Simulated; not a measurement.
# Zr2Cr4, r2SCAN: a self-consistent calculation at fixed positions

Program: an electronic-structure code (development build), plane waves with its own PAW datasets. The cell matches entry 1524738 of the Crystallography Open Database, at 0.977 times its volume per atom.

## Input

Lengths are in Å, energies in eV and positions fractional. Keys for the starting density, mixing and convergence are left out.

```yaml
crystal:
  lattice:
    - [0.0, 3.579635, 3.579635]
    - [3.579635, 0.0, 3.579635]
    - [3.579635, 3.579635, 0.0]
  atoms:
    - { symbol: Zr, position: [0.0, 0.0, 0.0] }
    - { symbol: Zr, position: [0.25, 0.25, 0.25] }
    - { symbol: Cr, position: [0.625, 0.625, 0.625] }
    - { symbol: Cr, position: [0.125, 0.625, 0.625] }
    - { symbol: Cr, position: [0.625, 0.625, 0.125] }
    - { symbol: Cr, position: [0.625, 0.125, 0.625] }
kpoints:
  mp_grid: { grid: [4, 4, 4], shift: [0.0, 0.0, 0.0] }
magnetization:
  spin_polarized: false
scf:
  occupations: { method: fermi_dirac, width: 0.1296 }
  lower_state_search: "off"
hamiltonian:
  pseudopotentials: { kind: paw }
  xc: r2scan
basis:
  ecutwfc: 500
```

## Result

- Free energy: -21919.9582 eV per cell, -3653.3264 eV per atom (its zero depends on the PAW datasets)
- Energy extrapolated to zero smearing: -21919.8561 eV per cell
- Valence electrons: 80
- k-points at the start of the run: 8
- Spin: not polarised

Electrons near each atom are the smooth valence density's integral over a sphere (radii in Å: Zr 1.40, Cr 1.40). The spheres may overlap, only waves up to 11 Å⁻¹ are summed, and the values aren't ionic charges.

| Atom | Electrons |
|---|---|
| Zr 1 | 10.12 |
| Zr 2 | 10.12 |
| Cr 3 | 13.71 |
| Cr 4 | 13.71 |
| Cr 5 | 13.71 |
| Cr 6 | 13.71 |

Long-wave Fourier components of the smooth valence density, as its integral over the cell times exp(-iG·r), in electrons:

| h k l | d, Å | Re | Im |
|---|---|---|---|
| 0 0 1 | 4.133 | -7.78 | 7.78 |
| 0 1 0 | 4.133 | -7.78 | 7.78 |
| 1 0 0 | 4.133 | -7.78 | 7.78 |
| 1 1 1 | 4.133 | -7.78 | -7.78 |
| 0 1 -1 | 2.531 | 9.39 | 0.00 |
| 1 0 -1 | 2.531 | 9.39 | 0.00 |
| 1 1 2 | 2.531 | 9.39 | 0.00 |
| 1 2 1 | 2.531 | 9.39 | 0.00 |
| 1 -1 0 | 2.531 | 9.39 | 0.00 |
| 2 1 1 | 2.531 | 9.39 | 0.00 |
| 0 1 2 | 2.159 | 13.6 | 13.6 |
| 0 2 1 | 2.159 | 13.6 | 13.6 |
| 1 0 2 | 2.159 | 13.6 | 13.6 |
| 1 1 -1 | 2.159 | 13.6 | -13.6 |

This state isn't known to be the ground state.
